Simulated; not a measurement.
# Tl2O6Na2, PBE: a self-consistent calculation at fixed positions

Program: an electronic-structure code (development build), plane waves with its own PAW datasets. The cell is a known structure type with other elements put in, at an estimated volume. It was generated, and needn't be a real material.

## Input

Lengths are in Å, energies in eV and positions fractional. Keys for the starting density, mixing and convergence are left out.

```yaml
crystal:
  lattice:
    - [2.74863, 4.76076, 0.0]
    - [-2.74863, 4.76076, 0.0]
    - [0.0, -3.17384, 5.262713]
  atoms:
    - { symbol: Tl, position: [0.3428, 0.3428, 0.0284] }
    - { symbol: Tl, position: [0.6572, 0.6572, 0.9716] }
    - { symbol: O, position: [0.5368, 0.943, 0.7767] }
    - { symbol: O, position: [0.2969, 0.5368, 0.7767] }
    - { symbol: O, position: [0.943, 0.2969, 0.7767] }
    - { symbol: O, position: [0.4632, 0.057, 0.2233] }
    - { symbol: O, position: [0.7031, 0.4632, 0.2233] }
    - { symbol: O, position: [0.057, 0.7031, 0.2233] }
    - { symbol: Na, position: [0.1446, 0.1446, 0.4338] }
    - { symbol: Na, position: [0.8554, 0.8554, 0.5662] }
kpoints:
  mp_grid: { grid: [4, 4, 4], shift: [0.0, 0.0, 0.5] }
magnetization:
  spin_polarized: false
scf:
  occupations: { method: gaussian, width: 0.2196 }
  lower_state_search: "off"
hamiltonian:
  pseudopotentials: { kind: paw }
  xc: pbe
basis:
  ecutwfc: 420
```

## Result

- Free energy: -29253.5093 eV per cell, -2925.3509 eV per atom (its zero depends on the PAW datasets)
- Energy extrapolated to zero smearing: -29253.3642 eV per cell
- Valence electrons: 80
- k-points at the start of the run: 12
- Spin: not polarised

Electrons near each atom are the smooth valence density's integral over a sphere (radii in Å: Tl 1.40, O 0.95, Na 1.40). The spheres may overlap, only waves up to 11 Å⁻¹ are summed, and the values aren't ionic charges.

| Atom | Electrons |
|---|---|
| Tl 1 | 11.82 |
| Tl 2 | 11.82 |
| O 3 | 5.56 |
| O 4 | 5.56 |
| O 5 | 5.56 |
| O 6 | 5.56 |
| O 7 | 5.56 |
| O 8 | 5.56 |
| Na 9 | 8.40 |
| Na 10 | 8.40 |

Long-wave Fourier components of the smooth valence density, as its integral over the cell times exp(-iG·r), in electrons:

| h k l | d, Å | Re | Im |
|---|---|---|---|
| 0 0 1 | 5.263 | 10.9 | 0.00 |
| 0 1 0 | 4.558 | -4.40 | 0.00 |
| 1 0 0 | 4.558 | -4.40 | 0.00 |
| 1 1 -1 | 4.558 | -4.40 | 0.00 |
| 0 1 -1 | 4.077 | -14.9 | 0.00 |
| 1 0 -1 | 4.077 | -14.9 | 0.00 |
| 1 1 0 | 4.077 | -14.9 | 0.00 |
| 1 1 -2 | 3.038 | -18.5 | 0.00 |
| 0 1 1 | 3.038 | -18.5 | 0.00 |
| 1 0 1 | 3.038 | -18.5 | 0.00 |
| 1 2 -1 | 2.749 | 13.7 | 0.00 |
| 1 -1 0 | 2.749 | 13.7 | 0.00 |
| 2 1 -1 | 2.749 | 13.7 | 0.00 |
| 0 1 -2 | 2.631 | -3.28 | 0.00 |

This state isn't known to be the ground state.
